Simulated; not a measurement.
# SmTb, PBE +U with spin-orbit coupling: a self-consistent calculation at fixed positions

Program: an electronic-structure code (development build), plane waves with its own PAW datasets. The cell is a known structure type with other elements put in, at an estimated volume. It was generated, and needn't be a real material.

## Input

Lengths are in Å, energies in eV and positions fractional. Keys for the starting density, mixing and convergence are left out.

```yaml
crystal:
  lattice:
    - [3.85644, 0.0, 0.0]
    - [0.0, 3.85644, 0.0]
    - [0.0, 0.0, 3.85644]
  atoms:
    - { symbol: Sm, position: [0.5, 0.5, 0.5] }
    - { symbol: Tb, position: [0.0, 0.0, 0.0] }
kpoints:
  mp_grid: { grid: [5, 5, 5], shift: [0.0, 0.0, 0.0] }
magnetization:
  noncollinear: true
  spin_orbit: true
scf:
  occupations: { method: methfessel_paxton, width: 0.0287 }
hamiltonian:
  pseudopotentials: { kind: paw_fr }
  xc: pbe
  hubbard:
    projectors: all-electron-ortho-atomic
    sites: [{ species: Tb, l: f, u_eff: 3.14 }]
    double_counting: amf
basis:
  ecutwfc: 420
```

## Result

- Free energy: -18203.8429 eV per cell, -9101.9215 eV per atom (its zero depends on the PAW datasets)
- Energy extrapolated to zero smearing: -18203.8429 eV per cell
- Valence electrons: 35
- k-points at the start of the run: 63 (the crystal's symmetry wasn't imposed)
- Spin: spinor wavefunctions, with every site's spin moment under 0.01 μB

Electrons near each atom are the smooth valence density's integral over a sphere (radii in Å: Sm 1.40, Tb 1.40). The spheres may overlap, only waves up to 11 Å⁻¹ are summed, and the values aren't ionic charges.

| Atom | Electrons |
|---|---|
| Sm 1 | 13.81 |
| Tb 2 | 16.89 |

Eigenvalues of the Hubbard occupation matrices (spin and orbital together):

- Tb 2 4f: 0.02 0.02 0.03 0.03 0.14 0.14 0.99 0.99 1.00 1.00 1.00 1.00 1.00 1.00

Long-wave Fourier components of the smooth valence density, as its integral over the cell times exp(-iG·r), in electrons:

| h k l | d, Å | Re | Im |
|---|---|---|---|
| 0 0 1 | 3.856 | 2.97 | 0.00 |
| 0 1 0 | 3.856 | 2.98 | 0.00 |
| 1 0 0 | 3.856 | 2.97 | 0.00 |
| 0 1 1 | 2.727 | 18.5 | 0.00 |
| 0 1 -1 | 2.727 | 18.5 | 0.00 |
| 1 0 1 | 2.727 | 18.5 | 0.00 |
| 1 0 -1 | 2.727 | 18.5 | 0.00 |
| 1 1 0 | 2.727 | 18.5 | 0.00 |
| 1 -1 0 | 2.727 | 18.5 | 0.00 |
| 1 1 1 | 2.227 | 2.66 | 0.00 |
| 1 1 -1 | 2.227 | 2.66 | 0.00 |
| 1 -1 1 | 2.227 | 2.66 | 0.00 |
| 1 -1 -1 | 2.227 | 2.66 | 0.00 |
| 0 0 2 | 1.928 | 12.2 | 0.00 |

A later search on this cell and these settings reached a state 2637 meV per atom lower, so the state above isn't the ground state. An open f shell has many self-consistent states, and a run often ends in a higher one.
